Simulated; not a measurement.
# F4S2Tb3, PBE +U: a self-consistent calculation at fixed positions

Program: an electronic-structure code (development build), plane waves with its own PAW datasets. The cell is a known structure type with other elements put in, at an estimated volume. It was generated, and needn't be a real material.

## Input

Lengths are in Å, energies in eV and positions fractional. Keys for the starting density, mixing and convergence are left out.

```yaml
crystal:
  lattice:
    - [0.0, 3.9157502, 0.0]
    - [3.9157502, 0.0, 0.0]
    - [1.9578751, 1.9578751, -9.5916075]
  atoms:
    - { symbol: F, position: [0.9201, 0.4201, 0.1598] }
    - { symbol: F, position: [0.4201, 0.9201, 0.1598] }
    - { symbol: F, position: [0.0799, 0.5799, 0.8402] }
    - { symbol: F, position: [0.5799, 0.0799, 0.8402] }
    - { symbol: S, position: [0.1913, 0.1913, 0.6174] }
    - { symbol: S, position: [0.8087, 0.8087, 0.3826] }
    - { symbol: Tb, position: [0.0, 0.0, 0.0] }
    - { symbol: Tb, position: [0.34054, 0.34054, 0.31892] }
    - { symbol: Tb, position: [0.65946, 0.65946, 0.68108] }
kpoints:
  mp_grid: { grid: [5, 5, 2], shift: [0.0, 0.0, 0.5] }
magnetization:
  spin_polarized: true
scf:
  occupations: { method: fermi_dirac, width: 0.084 }
hamiltonian:
  pseudopotentials: { kind: paw }
  xc: pbe
  hubbard: { projectors: atomic, sites: [{ species: Tb, l: f, u_eff: 5.98 }] }
basis:
  ecutwfc: 420
```

## Result

- Free energy: -34884.0830 eV per cell, -3876.0092 eV per atom (its zero depends on the PAW datasets)
- Energy extrapolated to zero smearing: -34884.0616 eV per cell
- Valence electrons: 97
- k-points at the start of the run: 25 (the crystal's symmetry wasn't imposed)
- Spin: collinear
- Total spin moment of the cell: about 5.1 μB

Electrons near each atom are the smooth valence density's integral over a sphere (radii in Å: F 0.96, S 1.32, Tb 1.40). The spheres may overlap, only waves up to 11 Å⁻¹ are summed, and the values aren't ionic charges. The spin moments are the program's own, from other spheres that don't overlap.

| Atom | Electrons | Spin moment, μB |
|---|---|---|
| F 1 | 6.73 | 0.00 |
| F 2 | 6.73 | 0.00 |
| F 3 | 6.73 | -0.01 |
| F 4 | 6.73 | -0.01 |
| S 5 | 5.46 | -0.02 |
| S 6 | 5.46 | 0.02 |
| Tb 7 | 16.87 | 5.05 |
| Tb 8 | 16.59 | -5.95 |
| Tb 9 | 16.59 | 5.95 |

Long-wave Fourier components of the smooth valence density, as its integral over the cell times exp(-iG·r), in electrons:

| h k l | d, Å | Re | Im |
|---|---|---|---|
| 0 0 1 | 9.592 | 9.24 | 0.00 |
| 0 0 2 | 4.796 | -14.2 | 0.00 |
| 0 1 0 | 3.837 | 2.08 | 0.00 |
| 0 1 1 | 3.837 | 2.08 | 0.00 |
| 1 0 0 | 3.837 | 2.07 | 0.00 |
| 1 0 1 | 3.837 | 2.07 | 0.00 |
| 0 1 2 | 3.339 | 31.5 | 0.00 |
| 0 1 -1 | 3.339 | 31.5 | 0.00 |
| 1 0 2 | 3.339 | 31.5 | 0.00 |
| 1 0 -1 | 3.339 | 31.5 | 0.00 |
| 0 0 3 | 3.197 | 16.5 | 0.00 |
| 1 1 1 | 2.769 | 16.2 | 0.00 |
| 1 -1 0 | 2.769 | 16.1 | 0.00 |
| 0 1 3 | 2.740 | 9.14 | 0.00 |

This state isn't known to be the ground state. An open f shell has many self-consistent states, and a run often ends in a higher one.
